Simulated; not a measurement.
# Te2CuAu, a composed functional: a self-consistent calculation at fixed positions

Program: an electronic-structure code (development build), plane waves with its own PAW datasets. The cell is a known structure type with other elements put in, then strained and with its atoms displaced. It was generated, and needn't be a real material.

## Input

Lengths are in Å, energies in eV and positions fractional. Keys for the starting density, mixing and convergence are left out.

```yaml
crystal:
  lattice:
    - [3.196913, 0.012853, 0.006733]
    - [0.016684, 4.063624, 0.013964]
    - [0.014837, 0.023704, 6.936459]
  atoms:
    - { symbol: Te, position: [0.499294, 0.502842, 0.794989], spin: 0.0 }
    - { symbol: Cu, position: [0.489584, 0.984348, 0.538313], spin: 1.0 }
    - { symbol: Au, position: [0.995759, 0.509194, 0.46583], spin: 0.0 }
    - { symbol: Te, position: [0.014501, 0.015213, 0.218822], spin: 0.0 }
kpoints:
  mp_grid: { grid: [3, 3, 2], shift: [0, 0, 0] }
magnetization:
  spin_polarized: true
scf:
  occupations: { method: methfessel_paxton, width: 0.0305 }
hamiltonian:
  pseudopotentials: { kind: paw }
  xc:
    exchange: pbe
    correlation: pbe
    exx: { coeff: 0.291, omega: 0.178 }
basis:
  ecutwfc: 420
```

## Result

The hybrid ran on the mesh above. Its free energy and density were then corrected to a 6×5×3 mesh, by adding the change that a PBE run showed between the two meshes.

- Free energy: -33747.0130 eV per cell, -8436.7533 eV per atom (its zero depends on the PAW datasets)
- Valence electrons: 70
- k-points at the start of the run: 10
- Spin: collinear
- Total spin moment of the cell: about 0.0 μB

Electrons near each atom are the smooth valence density's integral over a sphere (radii in Å: Te 1.40, Cu 1.40, Au 1.40). The spheres may overlap, only waves up to 11 Å⁻¹ are summed, and the values aren't ionic charges. The spin moments are the program's own, from other spheres that don't overlap.

| Atom | Electrons | Spin moment, μB |
|---|---|---|
| Te 1 | 14.08 | 0.05 |
| Cu 2 | 18.75 | 0.02 |
| Au 3 | 18.14 | 0.01 |
| Te 4 | 14.12 | 0.00 |

Long-wave Fourier components of the smooth valence density, as its integral over the cell times exp(-iG·r), in electrons:

| h k l | d, Å | Re | Im |
|---|---|---|---|
| 0 0 1 | 6.936 | -27.5 | 0.35 |
| 0 1 0 | 4.064 | 1.78 | 1.55 |
| 0 1 1 | 3.517 | -4.38 | -16.3 |
| 0 1 -1 | 3.496 | -1.66 | 11.5 |
| 0 0 2 | 3.468 | 7.10 | -0.04 |
| 1 0 0 | 3.197 | -2.73 | -1.59 |
| 1 0 1 | 2.908 | 1.59 | -23.0 |
| 1 0 -1 | 2.899 | 2.57 | 23.9 |
| 0 1 2 | 2.647 | 2.09 | -15.9 |
| 0 1 -2 | 2.629 | 2.11 | 20.5 |
| 1 1 0 | 2.522 | -7.34 | -3.47 |
| 1 -1 0 | 2.503 | -7.34 | -0.17 |
| 1 1 1 | 2.376 | 24.1 | 0.36 |
| 1 1 -1 | 2.365 | 25.3 | 2.61 |

This state isn't known to be the ground state.
